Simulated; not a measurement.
# H8, r2SCAN: a self-consistent calculation at fixed positions

Program: an electronic-structure code (development build), plane waves with its own PAW datasets. The cell is strained, with displaced atoms. It was generated, and needn't be a real material.

## Input

Lengths are in Å, energies in eV and positions fractional. Keys for the starting density, mixing and convergence are left out.

```yaml
crystal:
  lattice:
    - [1.968667, 3.383913, -0.090453]
    - [-1.968101, 3.383586, -0.059207]
    - [-0.025098, -0.069404, 3.250067]
  atoms:
    - { symbol: H, position: [0.153635, 0.112482, 0.322779] }
    - { symbol: H, position: [0.175764, 0.696451, 0.238874] }
    - { symbol: H, position: [0.655363, 0.14051, 0.16138] }
    - { symbol: H, position: [0.673662, 0.665667, 0.248325] }
    - { symbol: H, position: [0.340063, 0.240106, 0.743304] }
    - { symbol: H, position: [0.322797, 0.860818, 0.784728] }
    - { symbol: H, position: [0.812148, 0.378939, 0.78473] }
    - { symbol: H, position: [0.828287, 0.818994, 0.762665] }
kpoints:
  mp_grid: { grid: [5, 5, 6], shift: [0.0, 0.0, 0.5] }
magnetization:
  spin_polarized: false
scf:
  occupations: { method: fermi_dirac }
  lower_state_search: "off"
hamiltonian:
  pseudopotentials: { kind: paw }
  xc: r2scan
basis:
  ecutwfc: 500
```

## Result

- Free energy: -115.1164 eV per cell, -14.3895 eV per atom (its zero depends on the PAW datasets)
- Energy extrapolated to zero smearing: -115.0949 eV per cell
- Valence electrons: 8
- k-points at the start of the run: 75
- Spin: not polarised

Electrons near each atom are the smooth valence density's integral over a sphere (radii in Å: H 0.66). The spheres may overlap, only waves up to 11 Å⁻¹ are summed, and the values aren't ionic charges.

| Atom | Electrons |
|---|---|
| H 1 | 0.44 |
| H 2 | 0.45 |
| H 3 | 0.45 |
| H 4 | 0.44 |
| H 5 | 0.46 |
| H 6 | 0.45 |
| H 7 | 0.44 |
| H 8 | 0.44 |

Long-wave Fourier components of the smooth valence density, as its integral over the cell times exp(-iG·r), in electrons:

| h k l | d, Å | Re | Im |
|---|---|---|---|
| 0 1 0 | 3.403 | 0.65 | 0.26 |
| 1 0 0 | 3.402 | -0.10 | 0.06 |
| 1 1 0 | 3.381 | -0.25 | -0.49 |
| 0 0 1 | 3.247 | 0.43 | 0.13 |
| 1 1 -1 | 2.395 | 0.02 | 0.83 |
| 1 0 -1 | 2.392 | -0.18 | 0.47 |
| 0 1 -1 | 2.359 | -0.32 | 0.02 |
| 0 1 1 | 2.340 | 0.29 | 0.02 |
| 1 0 1 | 2.308 | -0.26 | 0.32 |
| 1 1 1 | 2.293 | 0.35 | -0.20 |
| 1 -1 0 | 1.968 | -0.04 | -0.62 |
| 1 2 0 | 1.956 | -0.04 | 0.34 |
| 2 1 0 | 1.956 | -0.03 | -0.28 |
| 2 1 -1 | 1.710 | 0.31 | 0.10 |

This state isn't known to be the ground state.
